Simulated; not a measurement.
# Zr2Ta4, PBE: a self-consistent calculation at fixed positions

Program: an electronic-structure code (development build), plane waves with its own PAW datasets. The cell is a known structure type with other elements put in, then strained and with its atoms displaced. It was generated, and needn't be a real material.

## Input

Lengths are in Å, energies in eV and positions fractional. Keys for the starting density, mixing and convergence are left out.

```yaml
crystal:
  lattice:
    - [-0.002939, 3.760358, 3.757709]
    - [3.961042, 0.007672, 3.747098]
    - [3.962487, 3.751191, 0.006227]
  atoms:
    - { symbol: Zr, position: [0.008655, 0.027539, 0.97834] }
    - { symbol: Zr, position: [0.2482, 0.256982, 0.247145] }
    - { symbol: Ta, position: [0.625212, 0.626691, 0.635466] }
    - { symbol: Ta, position: [0.106108, 0.646525, 0.61405] }
    - { symbol: Ta, position: [0.625095, 0.628949, 0.116872] }
    - { symbol: Ta, position: [0.626254, 0.124529, 0.615517] }
kpoints:
  mp_grid: { grid: [4, 4, 4], shift: [0.5, 0.0, 0.0] }
magnetization:
  spin_polarized: false
scf:
  occupations: { method: fermi_dirac }
  lower_state_search: "off"
hamiltonian:
  pseudopotentials: { kind: paw }
  xc: pbe
basis:
  ecutwfc: 420
```

## Result

- Free energy: -48095.5653 eV per cell, -8015.9275 eV per atom (its zero depends on the PAW datasets)
- Energy extrapolated to zero smearing: -48095.4246 eV per cell
- Valence electrons: 76
- k-points at the start of the run: 32
- Spin: not polarised

Electrons near each atom are the smooth valence density's integral over a sphere (radii in Å: Zr 1.40, Ta 1.40). The spheres may overlap, only waves up to 11 Å⁻¹ are summed, and the values aren't ionic charges.

| Atom | Electrons |
|---|---|
| Zr 1 | 10.10 |
| Zr 2 | 10.08 |
| Ta 3 | 11.67 |
| Ta 4 | 11.68 |
| Ta 5 | 11.66 |
| Ta 6 | 11.68 |

Long-wave Fourier components of the smooth valence density, as its integral over the cell times exp(-iG·r), in electrons:

| h k l | d, Å | Re | Im |
|---|---|---|---|
| 1 0 0 | 4.417 | -3.87 | 5.22 |
| 1 1 1 | 4.413 | -3.26 | -6.95 |
| 0 0 1 | 4.402 | -4.73 | 5.81 |
| 0 1 0 | 4.400 | -4.05 | 4.40 |
| 0 1 1 | 3.963 | -2.05 | -0.06 |
| 1 0 1 | 3.752 | -2.15 | 0.27 |
| 1 1 0 | 3.749 | -0.34 | -1.44 |
| 1 0 -1 | 2.725 | 10.4 | -1.04 |
| 1 -1 0 | 2.725 | 10.6 | -0.30 |
| 1 1 2 | 2.724 | 10.5 | 2.01 |
| 1 2 1 | 2.722 | 10.3 | -1.95 |
| 2 1 1 | 2.658 | 10.2 | -0.85 |
| 0 1 -1 | 2.646 | 9.77 | -1.93 |
| 1 -1 -1 | 2.367 | 10.6 | 10.8 |

This state isn't known to be the ground state.
